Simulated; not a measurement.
# Cs2Br6Re, a composed functional: a self-consistent calculation at fixed positions

Program: an electronic-structure code (development build), plane waves with its own PAW datasets. The cell is a known structure type with other elements put in, at an estimated volume. It was generated, and needn't be a real material.

## Input

Lengths are in Å, energies in eV and positions fractional. Keys for the starting density, mixing and convergence are left out.

```yaml
crystal:
  lattice:
    - [0.0, 5.284814, 5.284814]
    - [5.284814, 0.0, 5.284814]
    - [5.284814, 5.284814, 0.0]
  atoms:
    - { symbol: Cs, position: [0.25, 0.25, 0.25] }
    - { symbol: Cs, position: [0.75, 0.75, 0.75] }
    - { symbol: Br, position: [0.7698, 0.2302, 0.2302] }
    - { symbol: Br, position: [0.2302, 0.7698, 0.2302] }
    - { symbol: Br, position: [0.2302, 0.7698, 0.7698] }
    - { symbol: Br, position: [0.7698, 0.2302, 0.7698] }
    - { symbol: Br, position: [0.2302, 0.2302, 0.7698] }
    - { symbol: Br, position: [0.7698, 0.7698, 0.2302] }
    - { symbol: Re, position: [0.0, 0.0, 0.0] }
kpoints:
  mp_grid: { grid: [2, 2, 2], shift: [0, 0, 0] }
magnetization:
  spin_polarized: false
scf:
  occupations: { method: fermi_dirac }
hamiltonian:
  pseudopotentials: { kind: paw }
  xc:
    exchange: pbe
    correlation: pbe
    exx: { coeff: 0.363, omega: 0.283 }
basis:
  ecutwfc: 420
```

## Result

The hybrid ran on the mesh above. Its free energy and density were then corrected to a 3×3×3 mesh, by adding the change that a PBE run showed between the two meshes.

- Free energy: -38949.1076 eV per cell, -4327.6786 eV per atom (its zero depends on the PAW datasets)
- Valence electrons: 75
- k-points at the start of the run: 3
- Spin: not polarised

Electrons near each atom are the smooth valence density's integral over a sphere (radii in Å: Cs 1.40, Br 1.40, Re 1.40). The spheres may overlap, only waves up to 11 Å⁻¹ are summed, and the values aren't ionic charges.

| Atom | Electrons |
|---|---|
| Cs 1 | 6.70 |
| Cs 2 | 6.70 |
| Br 3 | 6.20 |
| Br 4 | 6.20 |
| Br 5 | 6.20 |
| Br 6 | 6.20 |
| Br 7 | 6.20 |
| Br 8 | 6.20 |
| Re 9 | 13.74 |

Long-wave Fourier components of the smooth valence density, as its integral over the cell times exp(-iG·r), in electrons:

| h k l | d, Å | Re | Im |
|---|---|---|---|
| 0 0 1 | 6.102 | 16.9 | 0.00 |
| 0 1 0 | 6.102 | 16.9 | 0.00 |
| 1 0 0 | 6.102 | 16.9 | 0.00 |
| 1 1 1 | 6.102 | 16.9 | 0.00 |
| 0 1 1 | 5.285 | 10.8 | 0.00 |
| 1 0 1 | 5.285 | 10.8 | 0.00 |
| 1 1 0 | 5.285 | 10.8 | 0.00 |
| 0 1 -1 | 3.737 | 10.9 | 0.00 |
| 1 0 -1 | 3.737 | 10.9 | 0.00 |
| 1 1 2 | 3.737 | 10.9 | 0.00 |
| 1 2 1 | 3.737 | 10.9 | 0.00 |
| 1 -1 0 | 3.737 | 10.9 | 0.00 |
| 2 1 1 | 3.737 | 10.9 | 0.00 |
| 0 1 2 | 3.187 | 7.86 | 0.00 |

This state isn't known to be the ground state.
